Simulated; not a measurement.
# YN, a composed functional: a self-consistent calculation at fixed positions

Program: an electronic-structure code (development build), plane waves with its own PAW datasets. The cell is a known structure type with other elements put in, at an estimated volume. It was generated, and needn't be a real material.

## Input

Lengths are in Å, energies in eV and positions fractional. Keys for the starting density, mixing and convergence are left out.

```yaml
crystal:
  lattice:
    - [0.0, 2.521422, 2.521422]
    - [2.521422, 0.0, 2.521422]
    - [2.521422, 2.521422, 0.0]
  atoms:
    - { symbol: "Y", position: [0.0, 0.0, 0.0] }
    - { symbol: "N", position: [0.5, 0.5, 0.5] }
kpoints:
  mp_grid: { grid: [6, 6, 6], shift: [0.0, 0.0, 0.0] }
magnetization:
  spin_polarized: false
scf:
  occupations: { method: gaussian, width: 0.1765 }
  lower_state_search: "off"
hamiltonian:
  pseudopotentials: { kind: paw }
  xc: { exchange: { rpbe: 0.5, rpw86: 0.5 }, correlation: lyp }
basis:
  ecutwfc: 420
```

## Result

- Free energy: -4261.1395 eV per cell, -2130.5697 eV per atom (its zero depends on the PAW datasets)
- Energy extrapolated to zero smearing: -4261.1393 eV per cell
- Valence electrons: 16
- k-points at the start of the run: 16
- Spin: not polarised

Electrons near each atom are the smooth valence density's integral over a sphere (radii in Å: Y 1.40, N 1.02). The spheres may overlap, only waves up to 11 Å⁻¹ are summed, and the values aren't ionic charges.

| Atom | Electrons |
|---|---|
| Y 1 | 8.90 |
| N 2 | 4.81 |

Long-wave Fourier components of the smooth valence density, as its integral over the cell times exp(-iG·r), in electrons:

| h k l | d, Å | Re | Im |
|---|---|---|---|
| 0 0 1 | 2.912 | 1.63 | 0.00 |
| 0 1 0 | 2.912 | 1.63 | 0.00 |
| 1 0 0 | 2.912 | 1.63 | 0.00 |
| 1 1 1 | 2.912 | 1.63 | 0.00 |
| 0 1 1 | 2.521 | 7.26 | 0.00 |
| 1 0 1 | 2.521 | 7.26 | 0.00 |
| 1 1 0 | 2.521 | 7.26 | 0.00 |
| 0 1 -1 | 1.783 | 3.75 | 0.00 |
| 1 0 -1 | 1.783 | 3.75 | 0.00 |
| 1 1 2 | 1.783 | 3.75 | 0.00 |
| 1 2 1 | 1.783 | 3.75 | 0.00 |
| 1 -1 0 | 1.783 | 3.75 | 0.00 |
| 2 1 1 | 1.783 | 3.75 | 0.00 |
| 0 1 2 | 1.520 | 0.32 | 0.00 |

This state isn't known to be the ground state.
